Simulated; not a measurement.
# Co7B4, a composed functional: a self-consistent calculation at fixed positions

Program: an electronic-structure code (development build), plane waves with its own PAW datasets. The cell is a crystal's, with a point defect. It was generated, and needn't be a real material.

## Input

Lengths are in Å, energies in eV and positions fractional. Keys for the starting density, mixing and convergence are left out.

```yaml
crystal:
  lattice:
    - [-5.098145, 0.056632, 4.285333]
    - [2.59344, -2.47363, 2.161746]
    - [2.566785, 2.47695, 2.197376]
  atoms:
    - { symbol: Co, position: [0.40523, 0.951983, 0.287644] }
    - { symbol: Co, position: [0.947895, 0.436575, 0.800828] }
    - { symbol: Co, position: [0.347483, 0.502167, 0.834718] }
    - { symbol: Co, position: [0.833828, 0.967049, 0.340786] }
    - { symbol: Co, position: [0.077019, 0.53613, 0.27083] }
    - { symbol: Co, position: [0.607254, 0.133107, 0.740254] }
    - { symbol: Co, position: [0.670069, 0.461804, 0.16113] }
    - { symbol: B, position: [0.098461, 0.115466, 0.085326] }
    - { symbol: B, position: [0.608726, 0.665296, 0.661583] }
    - { symbol: B, position: [0.401958, 0.458583, 0.341341] }
    - { symbol: B, position: [0.916155, 0.83281, 0.888353] }
kpoints:
  mp_grid: { grid: [3, 5, 5], shift: [0.0, 0.5, 0.0] }
magnetization:
  spin_polarized: false
scf:
  occupations: { method: fermi_dirac }
  lower_state_search: "off"
hamiltonian:
  pseudopotentials: { kind: paw }
  xc: { exchange: r2scan, correlation: pbe }
basis:
  ecutwfc: 500
```

## Result

- Free energy: -36538.9311 eV per cell, -3321.7210 eV per atom (its zero depends on the PAW datasets)
- Energy extrapolated to zero smearing: -36538.6648 eV per cell
- Valence electrons: 131
- k-points at the start of the run: 38
- Spin: not polarised

Electrons near each atom are the smooth valence density's integral over a sphere (radii in Å: Co 1.39, B 1.15). The spheres may overlap, only waves up to 11 Å⁻¹ are summed, and the values aren't ionic charges.

| Atom | Electrons |
|---|---|
| Co 1 | 17.10 |
| Co 2 | 17.63 |
| Co 3 | 17.17 |
| Co 4 | 17.10 |
| Co 5 | 17.20 |
| Co 6 | 17.06 |
| Co 7 | 17.33 |
| B 8 | 3.14 |
| B 9 | 3.15 |
| B 10 | 3.04 |
| B 11 | 3.14 |

Long-wave Fourier components of the smooth valence density, as the integral over the cell of the density times exp(-iG·r), in electrons:

| h k l | d, Å | Re | Im |
|---|---|---|---|
| 1 0 0 | 6.563 | -5.02 | 13.2 |
| 0 0 1 | 3.980 | 6.53 | -11.7 |
| 0 1 0 | 3.965 | -18.3 | -7.33 |
| 1 -1 0 | 3.581 | -26.6 | 6.96 |
| 1 0 -1 | 3.543 | -2.16 | 3.59 |
| 0 1 1 | 3.329 | -5.46 | -18.9 |
| 2 0 0 | 3.281 | 9.88 | 9.04 |
| 1 0 1 | 3.279 | -1.06 | -8.16 |
| 1 1 0 | 3.233 | -6.92 | 15.7 |
| 1 -1 -1 | 3.195 | 13.1 | -2.22 |
| 1 1 1 | 2.784 | -5.78 | -5.91 |
| 2 -1 0 | 2.684 | 7.00 | 15.6 |
| 2 0 -1 | 2.648 | 2.16 | -11.1 |
| 2 -1 -1 | 2.564 | -43.0 | -11.0 |

This state isn't known to be the ground state. Spin polarisation was switched off, and a magnetic state may lie much lower.
